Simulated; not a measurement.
# Ca2B4Rh4, PBE +U: a self-consistent calculation at fixed positions

Program: an electronic-structure code (development build), plane waves with its own PAW datasets. The cell is strained, with displaced atoms. It was generated, and needn't be a real material.

## Input

Lengths are in Å, energies in eV and positions fractional. Keys for the starting density, mixing and convergence are left out.

```yaml
crystal:
  lattice:
    - [-0.009417, 4.645316, 2.939375]
    - [0.014761, -4.624451, 2.906317]
    - [5.337514, -0.024309, -2.917987]
  atoms:
    - { symbol: Ca, position: [0.00074, 0.996838, 0.002058] }
    - { symbol: Ca, position: [0.820906, 0.292902, 0.505389] }
    - { symbol: B, position: [0.339874, 0.637994, 0.018791] }
    - { symbol: B, position: [0.637617, 0.28407, 0.000262] }
    - { symbol: B, position: [0.383247, 0.558019, 0.478113] }
    - { symbol: B, position: [0.096759, 0.940877, 0.467301] }
    - { symbol: Rh, position: [0.347918, 0.346857, 0.70147] }
    - { symbol: Rh, position: [0.603115, 0.593959, 0.215023] }
    - { symbol: Rh, position: [0.354898, 0.867899, 0.78123] }
    - { symbol: Rh, position: [0.055297, 0.587201, 0.206809] }
kpoints:
  mp_grid: { grid: [4, 4, 4], shift: [0.5, 0.0, 0.0] }
magnetization:
  spin_polarized: false
scf:
  occupations: { method: gaussian, width: 0.2494 }
  lower_state_search: "off"
hamiltonian:
  pseudopotentials: { kind: paw }
  xc: pbe
  hubbard:
    projectors: all-electron-ortho-atomic
    sites: [{ species: Rh, l: d, u_eff: 2.87 }]
basis:
  ecutwfc: 420
```

## Result

- Free energy: -29864.6174 eV per cell, -2986.4617 eV per atom (its zero depends on the PAW datasets)
- Energy extrapolated to zero smearing: -29864.5800 eV per cell
- Valence electrons: 100
- k-points at the start of the run: 32
- Spin: not polarised

Electrons near each atom are the smooth valence density's integral over a sphere (radii in Å: Ca 1.40, B 1.15, Rh 1.40). The spheres may overlap, only waves up to 11 Å⁻¹ are summed, and the values aren't ionic charges.

| Atom | Electrons |
|---|---|
| Ca 1 | 8.50 |
| Ca 2 | 8.54 |
| B 3 | 3.44 |
| B 4 | 3.39 |
| B 5 | 2.85 |
| B 6 | 3.07 |
| Rh 7 | 16.94 |
| Rh 8 | 17.07 |
| Rh 9 | 16.75 |
| Rh 10 | 16.93 |

Eigenvalues of the Hubbard occupation matrices (for one spin):

- Rh 7 4d: 0.77 0.79 0.85 0.88 0.91
- Rh 8 4d: 0.78 0.80 0.83 0.87 0.90
- Rh 9 4d: 0.78 0.80 0.86 0.89 0.90
- Rh 10 4d: 0.79 0.80 0.84 0.87 0.90

Long-wave Fourier components of the smooth valence density, as its integral over the cell times exp(-iG·r), in electrons:

| h k l | d, Å | Re | Im |
|---|---|---|---|
| 0 0 1 | 5.340 | 5.62 | -0.98 |
| 1 -1 0 | 4.635 | 0.63 | -3.20 |
| 1 0 -1 | 4.501 | -20.8 | 15.1 |
| 1 0 0 | 4.497 | -6.16 | -14.7 |
| 0 1 0 | 4.482 | -18.1 | 7.71 |
| 0 1 -1 | 4.468 | -9.70 | -9.60 |
| 1 -1 -1 | 3.509 | 4.61 | -0.90 |
| 1 -1 1 | 3.491 | 0.84 | -3.31 |
| 1 1 -1 | 2.923 | 2.72 | -1.46 |
| 1 0 -2 | 2.894 | 16.6 | 15.7 |
| 0 1 1 | 2.892 | 16.6 | 29.2 |
| 1 0 1 | 2.891 | 21.2 | -15.4 |
| 0 1 -2 | 2.880 | 19.6 | -29.2 |
| 0 0 2 | 2.670 | -19.3 | -11.0 |

This state isn't known to be the ground state.
